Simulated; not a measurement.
# Rh3Sn3Tm3, a composed functional: a self-consistent calculation at fixed positions

Program: an electronic-structure code (development build), plane waves with its own PAW datasets. The cell is a known structure type with other elements put in, then strained and with its atoms displaced. It was generated, and needn't be a real material.

## Input

Lengths are in Å, energies in eV and positions fractional. Keys for the starting density, mixing and convergence are left out.

```yaml
crystal:
  lattice:
    - [3.741062, 6.445167, -0.040304]
    - [-3.691388, 6.416488, -0.001933]
    - [-0.01954, -0.012417, 3.798607]
  atoms:
    - { symbol: Rh, position: [0.97535, 0.010638, 0.502288] }
    - { symbol: Sn, position: [0.726591, 0.247979, 0.941769] }
    - { symbol: Sn, position: [0.244027, 0.005464, 0.975083] }
    - { symbol: Sn, position: [0.998768, 0.784275, 0.977358] }
    - { symbol: Tm, position: [0.374383, 0.630961, 0.456259] }
    - { symbol: Tm, position: [0.575457, 0.017781, 0.467612] }
    - { symbol: Tm, position: [0.992553, 0.378648, 0.559284] }
    - { symbol: Rh, position: [0.340143, 0.327779, 0.063837] }
    - { symbol: Rh, position: [0.711157, 0.672521, 0.067253] }
kpoints:
  mp_grid: { grid: [3, 3, 5], shift: [0.0, 0.5, 0.5] }
magnetization:
  spin_polarized: false
scf:
  occupations: { method: fermi_dirac }
  lower_state_search: "off"
hamiltonian:
  pseudopotentials: { kind: paw }
  xc: { exchange: { b88: 0.19, slater: 0.81 }, correlation: pbe }
basis:
  ecutwfc: 420
```

## Result

- Free energy: -74395.1946 eV per cell, -8266.1327 eV per atom (its zero depends on the PAW datasets)
- Energy extrapolated to zero smearing: -74394.6100 eV per cell
- Valence electrons: 162
- k-points at the start of the run: 23
- Spin: not polarised

Electrons near each atom are the smooth valence density's integral over a sphere (radii in Å: Rh 1.40, Sn 1.40, Tm 1.40). The spheres may overlap, only waves up to 11 Å⁻¹ are summed, and the values aren't ionic charges.

| Atom | Electrons |
|---|---|
| Rh 1 | 16.76 |
| Sn 2 | 12.52 |
| Sn 3 | 12.48 |
| Sn 4 | 12.61 |
| Tm 5 | 20.96 |
| Tm 6 | 21.10 |
| Tm 7 | 21.01 |
| Rh 8 | 16.30 |
| Rh 9 | 16.20 |

Long-wave Fourier components of the smooth valence density, as its integral over the cell times exp(-iG·r), in electrons:

| h k l | d, Å | Re | Im |
|---|---|---|---|
| 1 0 0 | 6.456 | 1.67 | -0.01 |
| 1 1 0 | 6.431 | -0.05 | 1.88 |
| 0 1 0 | 6.414 | 7.33 | -3.14 |
| 0 0 1 | 3.798 | -12.1 | -5.52 |
| 2 1 0 | 3.726 | 8.69 | -27.3 |
| 1 -1 0 | 3.716 | -0.35 | 13.9 |
| 1 2 0 | 3.701 | 4.27 | 23.3 |
| 1 0 -1 | 3.291 | 1.31 | -14.6 |
| 1 1 -1 | 3.280 | -12.9 | 1.62 |
| 0 1 1 | 3.276 | 4.35 | 3.00 |
| 1 1 1 | 3.261 | 0.08 | 8.42 |
| 0 1 -1 | 3.260 | -14.2 | -0.09 |
| 1 0 1 | 3.257 | -4.52 | 18.8 |
| 2 0 0 | 3.228 | 13.5 | 10.1 |

This state isn't known to be the ground state.
